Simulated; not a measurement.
# Au8Be8, PBE: a self-consistent calculation at fixed positions

Program: an electronic-structure code (development build), plane waves with its own PAW datasets. The cell is a slab in vacuum. It was generated, and needn't be a real material.

## Input

Lengths are in Å, energies in eV and positions fractional. Keys for the starting density, mixing and convergence are left out.

```yaml
crystal:
  lattice:
    - [4.748499, 0.0, 0.0]
    - [0.222358, 4.801702, 0.0]
    - [0.0, 0.0, 17.136607]
  atoms:
    - { symbol: Au, position: [0.125155, 0.129036, 0.169549] }
    - { symbol: Au, position: [0.182941, 0.112668, 0.414603] }
    - { symbol: Au, position: [0.34128, 0.792995, 0.04997] }
    - { symbol: Au, position: [0.354557, 0.760053, 0.308063] }
    - { symbol: Au, position: [0.688148, 0.39787, 0.089246] }
    - { symbol: Au, position: [0.689402, 0.227927, 0.354685] }
    - { symbol: Au, position: [0.845661, 0.587723, 0.233307] }
    - { symbol: Au, position: [0.866858, 0.608268, 0.4767] }
    - { symbol: Be, position: [0.835202, 0.835597, 0.09968] }
    - { symbol: Be, position: [0.835015, 0.794245, 0.350576] }
    - { symbol: Be, position: [0.644081, 0.122566, 0.22334] }
    - { symbol: Be, position: [0.676326, 0.042796, 0.476202] }
    - { symbol: Be, position: [0.366291, 0.601965, 0.175896] }
    - { symbol: Be, position: [0.321263, 0.60567, 0.443262] }
    - { symbol: Be, position: [0.158688, 0.312299, 0.044523] }
    - { symbol: Be, position: [0.178943, 0.248459, 0.312382] }
kpoints:
  mp_grid: { grid: [4, 4, 1], shift: [0.5, 0.5, 0.0] }
magnetization:
  spin_polarized: false
scf:
  occupations: { method: fermi_dirac }
  lower_state_search: "off"
hamiltonian:
  pseudopotentials: { kind: paw }
  xc: pbe
basis:
  ecutwfc: 420
```

## Result

- Free energy: -105932.2353 eV per cell, -6620.7647 eV per atom (its zero depends on the PAW datasets)
- Energy extrapolated to zero smearing: -105932.1657 eV per cell
- Valence electrons: 168
- k-points at the start of the run: 8
- Spin: not polarised

Electrons near each atom are the smooth valence density's integral over a sphere (radii in Å: Au 1.40, Be 1.31). The spheres may overlap, only waves up to 11 Å⁻¹ are summed, and the values aren't ionic charges.

| Atom | Electrons |
|---|---|
| Au 1 | 18.08 |
| Au 2 | 18.30 |
| Au 3 | 17.96 |
| Au 4 | 18.14 |
| Au 5 | 18.10 |
| Au 6 | 18.28 |
| Au 7 | 18.13 |
| Au 8 | 17.97 |
| Be 9 | 1.99 |
| Be 10 | 2.49 |
| Be 11 | 1.95 |
| Be 12 | 1.91 |
| Be 13 | 2.11 |
| Be 14 | 1.91 |
| Be 15 | 1.77 |
| Be 16 | 3.07 |

Long-wave Fourier components of the smooth valence density, as its integral over the cell times exp(-iG·r), in electrons:

| h k l | d, Å | Re | Im |
|---|---|---|---|
| 0 0 1 | 17.137 | -9.01 | -105 |
| 0 0 2 | 8.568 | 3.57 | 4.59 |
| 0 0 3 | 5.712 | 1.03 | -38.0 |
| 0 1 0 | 4.802 | -7.38 | 2.67 |
| 1 0 0 | 4.743 | 6.74 | 2.65 |
| 0 1 1 | 4.624 | -6.64 | 5.78 |
| 0 1 -1 | 4.624 | -0.01 | 2.04 |
| 1 0 1 | 4.572 | -13.2 | -11.8 |
| 1 0 -1 | 4.572 | -15.5 | -4.45 |
| 0 0 4 | 4.284 | -4.37 | -7.61 |
| 0 1 2 | 4.189 | 1.01 | 14.9 |
| 0 1 -2 | 4.189 | -5.12 | -8.20 |
| 1 0 2 | 4.150 | 0.20 | -4.80 |
| 1 0 -2 | 4.150 | -3.68 | 2.26 |

This state isn't known to be the ground state.
